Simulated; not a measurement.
# Os4Yb2, revPBE: a self-consistent calculation at fixed positions

Program: an electronic-structure code (development build), plane waves with its own PAW datasets. The cell is a known structure type with other elements put in, then strained and with its atoms displaced. It was generated, and needn't be a real material.

## Input

Lengths are in Å, energies in eV and positions fractional. Keys for the starting density, mixing and convergence are left out.

```yaml
crystal:
  lattice:
    - [0.116781, 3.787592, 3.827481]
    - [3.883646, 0.033629, 3.910634]
    - [3.813621, 3.80072, 0.103653]
  atoms:
    - { symbol: Os, position: [0.628929, 0.619255, 0.614383] }
    - { symbol: Os, position: [0.127124, 0.626892, 0.630309] }
    - { symbol: Os, position: [0.637201, 0.623512, 0.112815] }
    - { symbol: Os, position: [0.634697, 0.134702, 0.632018] }
    - { symbol: Yb, position: [0.008214, 0.00896, 0.989391] }
    - { symbol: Yb, position: [0.242174, 0.256839, 0.2495] }
kpoints:
  mp_grid: { grid: [4, 4, 4], shift: [0.5, 0.0, 0.0] }
magnetization:
  spin_polarized: false
scf:
  occupations: { method: fermi_dirac }
  lower_state_search: "off"
hamiltonian:
  pseudopotentials: { kind: paw }
  xc: revpbe
basis:
  ecutwfc: 420
```

## Result

- Free energy: -73183.4086 eV per cell, -12197.2348 eV per atom (its zero depends on the PAW datasets)
- Energy extrapolated to zero smearing: -73183.2117 eV per cell
- Valence electrons: 112
- k-points at the start of the run: 32
- Spin: not polarised

Electrons near each atom are the smooth valence density's integral over a sphere (radii in Å: Os 1.40, Yb 1.40). The spheres may overlap, only waves up to 11 Å⁻¹ are summed, and the values aren't ionic charges.

| Atom | Electrons |
|---|---|
| Os 1 | 14.93 |
| Os 2 | 14.98 |
| Os 3 | 14.96 |
| Os 4 | 14.95 |
| Yb 5 | 22.14 |
| Yb 6 | 22.16 |

Long-wave Fourier components of the smooth valence density, as its integral over the cell times exp(-iG·r), in electrons:

| h k l | d, Å | Re | Im |
|---|---|---|---|
| 1 1 1 | 4.479 | -0.15 | 4.32 |
| 0 1 0 | 4.426 | 0.80 | -4.42 |
| 0 0 1 | 4.320 | 3.32 | -0.52 |
| 1 0 0 | 4.299 | 4.81 | -2.32 |
| 1 1 0 | 3.814 | 0.91 | -2.19 |
| 0 1 1 | 3.787 | 0.87 | 0.90 |
| 1 0 1 | 3.777 | -0.16 | -0.67 |
| 1 2 1 | 2.756 | 31.1 | -1.56 |
| 1 1 2 | 2.691 | 30.4 | -3.72 |
| 2 1 1 | 2.690 | 30.2 | -2.75 |
| 0 1 -1 | 2.677 | 30.2 | -1.94 |
| 1 -1 0 | 2.658 | 30.1 | 0.30 |
| 1 0 -1 | 2.623 | 29.9 | -0.87 |
| 2 2 1 | 2.334 | 21.9 | -25.9 |

This state isn't known to be the ground state.
